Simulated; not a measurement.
# S8AlMo4, PBE: a self-consistent calculation at fixed positions

Program: an electronic-structure code (development build), plane waves with its own PAW datasets. The cell is a crystal's, with a point defect. It was generated, and needn't be a real material.

## Input

Lengths are in Å, energies in eV and positions fractional. Keys for the starting density, mixing and convergence are left out.

```yaml
crystal:
  lattice:
    - [0.029409, 4.839869, 4.83754]
    - [4.845657, 0.083902, 4.783047]
    - [4.820348, 4.760067, 0.109211]
  atoms:
    - { symbol: S, position: [0.998145, 0.998354, 0.001001] }
    - { symbol: S, position: [0.637886, 0.62724, 0.641164] }
    - { symbol: Al, position: [0.10105, 0.630213, 0.630527] }
    - { symbol: S, position: [0.631418, 0.634265, 0.091599] }
    - { symbol: S, position: [0.627765, 0.096718, 0.640939] }
    - { symbol: S, position: [0.132191, 0.131955, 0.139867] }
    - { symbol: S, position: [0.594747, 0.131756, 0.141814] }
    - { symbol: S, position: [0.136252, 0.143858, 0.58744] }
    - { symbol: S, position: [0.135633, 0.592115, 0.138754] }
    - { symbol: Mo, position: [0.401575, 0.394403, 0.399369] }
    - { symbol: Mo, position: [0.816588, 0.399075, 0.392702] }
    - { symbol: Mo, position: [0.397906, 0.388985, 0.817314] }
    - { symbol: Mo, position: [0.394489, 0.799064, 0.396303] }
kpoints:
  mp_grid: { grid: [3, 4, 4], shift: [0.5, 0.0, 0.5] }
magnetization:
  spin_polarized: false
scf:
  occupations: { method: fermi_dirac }
  lower_state_search: "off"
hamiltonian:
  pseudopotentials: { kind: paw }
  xc: pbe
basis:
  ecutwfc: 420
```

## Result

- Free energy: -27580.1774 eV per cell, -2121.5521 eV per atom (its zero depends on the PAW datasets)
- Energy extrapolated to zero smearing: -27580.0985 eV per cell
- Valence electrons: 107
- k-points at the start of the run: 24
- Spin: not polarised

Electrons near each atom are the smooth valence density's integral over a sphere (radii in Å: S 1.32, Al 1.40, Mo 1.40). The spheres may overlap, only waves up to 11 Å⁻¹ are summed, and the values aren't ionic charges.

| Atom | Electrons |
|---|---|
| S 1 | 5.45 |
| S 2 | 5.61 |
| Al 3 | 2.75 |
| S 4 | 5.70 |
| S 5 | 5.70 |
| S 6 | 5.47 |
| S 7 | 5.44 |
| S 8 | 5.45 |
| S 9 | 5.48 |
| Mo 10 | 13.22 |
| Mo 11 | 13.06 |
| Mo 12 | 13.13 |
| Mo 13 | 13.12 |

Long-wave Fourier components of the smooth valence density, as its integral over the cell times exp(-iG·r), in electrons:

| h k l | d, Å | Re | Im |
|---|---|---|---|
| 1 1 1 | 5.602 | -17.4 | 11.4 |
| 1 0 0 | 5.557 | -21.2 | -8.78 |
| 0 1 0 | 5.471 | -17.7 | -12.7 |
| 0 0 1 | 5.433 | -16.5 | -12.7 |
| 0 1 1 | 4.818 | 12.9 | 2.97 |
| 1 0 1 | 4.756 | 11.1 | -2.92 |
| 1 1 0 | 4.753 | 11.9 | -2.44 |
| 2 1 1 | 3.421 | 8.03 | 3.05 |
| 1 2 1 | 3.403 | 4.30 | -1.10 |
| 1 1 2 | 3.386 | 3.60 | 1.02 |
| 1 -1 0 | 3.384 | 8.14 | 0.57 |
| 1 0 -1 | 3.365 | 7.61 | 1.69 |
| 0 1 -1 | 3.306 | 3.44 | -0.47 |
| 1 2 2 | 2.917 | 9.50 | 8.89 |

This state isn't known to be the ground state.
